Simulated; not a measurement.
# Se2Pt, PBE with spin-orbit coupling: a self-consistent calculation at fixed positions

Program: an electronic-structure code (development build), plane waves with its own PAW datasets. The cell is strained, with displaced atoms. It was generated, and needn't be a real material.

## Input

Lengths are in Å, energies in eV and positions fractional. Keys for the starting density, mixing and convergence are left out.

```yaml
crystal:
  lattice:
    - [3.656609, 0.014114, 0.038478]
    - [-1.816081, 3.211112, -0.022853]
    - [0.051933, -0.005632, 5.012622]
  atoms:
    - { symbol: Se, position: [0.316193, 0.682749, 0.27985] }
    - { symbol: Se, position: [0.755112, 0.352222, 0.734549] }
    - { symbol: Pt, position: [0.030059, 0.985817, 0.992872] }
kpoints:
  mp_grid: { grid: [6, 6, 4], shift: [0.0, 0.5, 0.5] }
magnetization:
  noncollinear: true
  spin_orbit: true
scf:
  occupations: { method: cold, width: 0.0199 }
hamiltonian:
  pseudopotentials: { kind: paw_fr }
  xc: pbe
basis:
  ecutwfc: 420
```

## Result

- Free energy: -23496.8259 eV per cell, -7832.2753 eV per atom (its zero depends on the PAW datasets)
- Energy extrapolated to zero smearing: -23496.8259 eV per cell
- Valence electrons: 50
- k-points at the start of the run: 72
- Spin: spinor wavefunctions, with every site's spin moment under 0.01 μB

Electrons near each atom are the smooth valence density's integral over a sphere (radii in Å: Se 1.40, Pt 1.40). The spheres may overlap, only waves up to 11 Å⁻¹ are summed, and the values aren't ionic charges.

| Atom | Electrons |
|---|---|
| Se 1 | 15.07 |
| Se 2 | 15.15 |
| Pt 3 | 17.18 |

Long-wave Fourier components of the smooth valence density, as its integral over the cell times exp(-iG·r), in electrons:

| h k l | d, Å | Re | Im |
|---|---|---|---|
| 0 0 1 | 5.012 | 10.9 | 0.82 |
| 0 1 0 | 3.218 | 0.04 | 2.27 |
| 1 0 0 | 3.189 | 6.99 | -1.19 |
| 1 -1 0 | 3.168 | -5.75 | -1.20 |
| 1 0 1 | 2.712 | -8.74 | 3.68 |
| 0 1 -1 | 2.711 | -6.02 | 1.47 |
| 0 1 1 | 2.705 | 28.1 | -1.54 |
| 1 -1 1 | 2.702 | 24.6 | -4.68 |
| 1 0 -1 | 2.670 | 29.0 | -5.78 |
| 1 -1 -1 | 2.655 | -1.91 | -2.28 |
| 0 0 2 | 2.506 | -9.34 | 2.46 |
| 1 0 2 | 1.987 | 13.0 | -2.80 |
| 1 -1 2 | 1.984 | 14.1 | -2.84 |
| 0 1 -2 | 1.979 | 17.5 | -0.22 |

This state isn't known to be the ground state.
